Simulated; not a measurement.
# O3AgN, a composed functional: a self-consistent calculation at fixed positions

Program: an electronic-structure code (development build), plane waves with its own PAW datasets. The cell matches entry 2105347 of the Crystallography Open Database, at 1.004 times its volume per atom.

## Input

Lengths are in Å, energies in eV and positions fractional. Keys for the starting density, mixing and convergence are left out.

```yaml
crystal:
  lattice:
    - [2.60127077, 1.50184839, 2.83356285]
    - [-2.60127077, 1.50184839, 2.83356285]
    - [0.0, -3.00368676, 2.83356285]
  atoms:
    - { symbol: O, position: [0.5573, 0.1571, 0.5573] }
    - { symbol: O, position: [0.5573, 0.5573, 0.1571] }
    - { symbol: O, position: [0.1571, 0.5573, 0.5573] }
    - { symbol: Ag, position: [0.0, 0.0, 0.0] }
    - { symbol: "N", position: [0.4269, 0.4269, 0.4269] }
kpoints:
  mp_grid: { grid: [5, 5, 5], shift: [0.0, 0.0, 0.0] }
magnetization:
  spin_polarized: false
scf:
  occupations: { method: cold, width: 0.0206 }
  lower_state_search: "off"
hamiltonian:
  pseudopotentials: { kind: paw }
  xc: { exchange: pbe, correlation: pbe }
basis:
  ecutwfc: 420
```

## Result

- Free energy: -9670.1493 eV per cell, -1934.0299 eV per atom (its zero depends on the PAW datasets)
- Energy extrapolated to zero smearing: -9670.1493 eV per cell
- Valence electrons: 42
- k-points at the start of the run: 19
- Spin: not polarised

Electrons near each atom are the smooth valence density's integral over a sphere (radii in Å: O 0.95, Ag 1.40, N 1.02). The spheres may overlap, only waves up to 11 Å⁻¹ are summed, and the values aren't ionic charges.

| Atom | Electrons |
|---|---|
| O 1 | 6.10 |
| O 2 | 6.10 |
| O 3 | 6.10 |
| Ag 4 | 17.71 |
| N 5 | 7.35 |

Long-wave Fourier components of the smooth valence density, as the integral over the cell of the density times exp(-iG·r), in electrons:

| h k l | d, Å | Re | Im |
|---|---|---|---|
| 0 1 0 | 3.981 | 5.00 | -2.20 |
| 1 0 0 | 3.981 | 5.00 | -2.20 |
| 0 0 1 | 3.981 | 5.00 | -2.20 |
| 1 1 0 | 3.092 | 16.1 | 8.15 |
| 0 1 1 | 3.092 | 16.1 | 8.15 |
| 1 0 1 | 3.092 | 16.1 | 8.15 |
| 1 1 1 | 2.834 | 9.92 | -15.5 |
| 0 1 -1 | 2.601 | 11.3 | 0.00 |
| 1 0 -1 | 2.601 | 11.3 | 0.00 |
| 1 -1 0 | 2.601 | 11.3 | 0.00 |
| 1 1 -1 | 2.178 | 14.6 | -5.61 |
| 1 -1 1 | 2.178 | 14.6 | -5.61 |
| 1 -1 -1 | 2.178 | 14.6 | 5.61 |
| 0 2 0 | 1.990 | 12.9 | -5.23 |

This state isn't known to be the ground state.
